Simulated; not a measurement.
# Si2OAu2, BLYP: a self-consistent calculation at fixed positions

Program: an electronic-structure code (development build), plane waves with its own PAW datasets. The cell is a known structure type with other elements put in, then strained and with its atoms displaced. It was generated, and needn't be a real material.

## Input

Lengths are in Å, energies in eV and positions fractional. Keys for the starting density, mixing and convergence are left out.

```yaml
crystal:
  lattice:
    - [0.025023, 3.990076, 0.031491]
    - [3.963005, 0.025023, 0.002976]
    - [1.990433, 1.96966, -4.767336]
  atoms:
    - { symbol: Si, position: [0.41282, 0.382777, 0.219129] }
    - { symbol: Si, position: [0.571234, 0.640001, 0.744851] }
    - { symbol: O, position: [0.01013, 0.03139, 0.982552] }
    - { symbol: Au, position: [0.759235, 0.267876, 0.494808] }
    - { symbol: Au, position: [0.248684, 0.745382, 0.473608] }
kpoints:
  mp_grid: { grid: [5, 5, 4], shift: [0.5, 0.5, 0.0] }
magnetization:
  spin_polarized: false
scf:
  occupations: { method: fermi_dirac }
  lower_state_search: "off"
hamiltonian:
  pseudopotentials: { kind: paw }
  xc: blyp
basis:
  ecutwfc: 420
```

## Result

- Free energy: -28194.1237 eV per cell, -5638.8247 eV per atom (its zero depends on the PAW datasets)
- Energy extrapolated to zero smearing: -28194.0845 eV per cell
- Valence electrons: 52
- k-points at the start of the run: 51
- Spin: not polarised

Electrons near each atom are the smooth valence density's integral over a sphere (radii in Å: Si 1.40, O 0.95, Au 1.40). The spheres may overlap, only waves up to 11 Å⁻¹ are summed, and the values aren't ionic charges.

| Atom | Electrons |
|---|---|
| Si 1 | 3.95 |
| Si 2 | 4.04 |
| O 3 | 5.35 |
| Au 4 | 18.35 |
| Au 5 | 18.38 |

Long-wave Fourier components of the smooth valence density, as its integral over the cell times exp(-iG·r), in electrons:

| h k l | d, Å | Re | Im |
|---|---|---|---|
| 0 0 1 | 4.784 | -24.8 | -2.41 |
| 1 0 0 | 3.703 | 2.94 | -0.48 |
| 0 1 0 | 3.663 | 0.74 | -0.73 |
| 1 0 1 | 3.662 | 0.56 | -0.26 |
| 0 1 1 | 3.659 | 6.13 | -0.32 |
| 1 1 1 | 2.829 | -15.8 | -1.18 |
| 1 -1 0 | 2.794 | -16.0 | 0.42 |
| 1 0 -1 | 2.511 | 5.00 | -0.78 |
| 0 1 -1 | 2.486 | 4.41 | -1.30 |
| 0 1 2 | 2.483 | 0.59 | -0.44 |
| 1 0 2 | 2.472 | 7.59 | 1.34 |
| 1 1 0 | 2.448 | 22.6 | -2.25 |
| 1 -1 -1 | 2.423 | 22.6 | -1.45 |
| 1 1 2 | 2.422 | 21.6 | 2.20 |

This state isn't known to be the ground state.
